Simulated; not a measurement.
# B2Pt6Na2, a composed functional: a self-consistent calculation at fixed positions

Program: an electronic-structure code (development build), plane waves with its own PAW datasets. The cell is strained, with displaced atoms. It was generated, and needn't be a real material.

## Input

Lengths are in Å, energies in eV and positions fractional. Keys for the starting density, mixing and convergence are left out.

```yaml
crystal:
  lattice:
    - [2.755359, 4.899062, -0.004319]
    - [-2.840862, 4.948427, -0.009165]
    - [0.004809, -0.007724, 5.565294]
  atoms:
    - { symbol: B, position: [0.431213, 0.297594, 0.480367] }
    - { symbol: B, position: [0.629043, 0.714526, 0.523579] }
    - { symbol: Pt, position: [0.513903, 0.537445, 0.252117] }
    - { symbol: Pt, position: [0.527919, 0.961442, 0.235436] }
    - { symbol: Pt, position: [0.052462, 0.469145, 0.294518] }
    - { symbol: Pt, position: [0.973587, 0.513113, 0.755122] }
    - { symbol: Pt, position: [0.525111, 0.000289, 0.780679] }
    - { symbol: Pt, position: [0.523822, 0.494522, 0.739856] }
    - { symbol: Na, position: [0.042914, 0.960473, 0.004279] }
    - { symbol: Na, position: [0.971237, 0.022883, 0.558466] }
kpoints:
  mp_grid: { grid: [4, 4, 3], shift: [0.5, 0.5, 0.5] }
magnetization:
  spin_polarized: false
scf:
  occupations: { method: cold, width: 0.0634 }
  lower_state_search: "off"
hamiltonian:
  pseudopotentials: { kind: paw }
  xc: { exchange: { rpbe: 0.18, rpw86: 0.82 }, correlation: lda }
basis:
  ecutwfc: 420
```

## Result

- Free energy: -79423.5201 eV per cell, -7942.3520 eV per atom (its zero depends on the PAW datasets)
- Energy extrapolated to zero smearing: -79423.5202 eV per cell
- Valence electrons: 132
- k-points at the start of the run: 24
- Spin: not polarised

Electrons near each atom are the smooth valence density's integral over a sphere (radii in Å: B 1.15, Pt 1.40, Na 1.40). The spheres may overlap, only waves up to 11 Å⁻¹ are summed, and the values aren't ionic charges.

| Atom | Electrons |
|---|---|
| B 1 | 3.30 |
| B 2 | 3.69 |
| Pt 3 | 17.31 |
| Pt 4 | 17.36 |
| Pt 5 | 17.11 |
| Pt 6 | 17.15 |
| Pt 7 | 17.29 |
| Pt 8 | 17.33 |
| Na 9 | 8.39 |
| Na 10 | 8.43 |

Long-wave Fourier components of the smooth valence density, as its integral over the cell times exp(-iG·r), in electrons:

| h k l | d, Å | Re | Im |
|---|---|---|---|
| 0 0 1 | 5.565 | -4.74 | 3.04 |
| 1 1 0 | 4.923 | -16.0 | -3.76 |
| 0 1 0 | 4.902 | -15.1 | 5.65 |
| 1 0 0 | 4.829 | -18.1 | 6.00 |
| 1 1 -1 | 3.692 | 2.63 | -3.29 |
| 0 1 -1 | 3.684 | 5.85 | 2.10 |
| 1 1 1 | 3.682 | -2.06 | 1.82 |
| 0 1 1 | 3.673 | 11.8 | 5.24 |
| 1 0 1 | 3.647 | -9.73 | 1.59 |
| 1 0 -1 | 3.647 | 5.12 | -5.59 |
| 1 2 0 | 2.853 | -3.58 | 5.52 |
| 2 1 0 | 2.810 | -4.23 | 3.27 |
| 1 -1 0 | 2.798 | -4.59 | 6.55 |
| 0 0 2 | 2.783 | -44.4 | 2.20 |

This state isn't known to be the ground state.
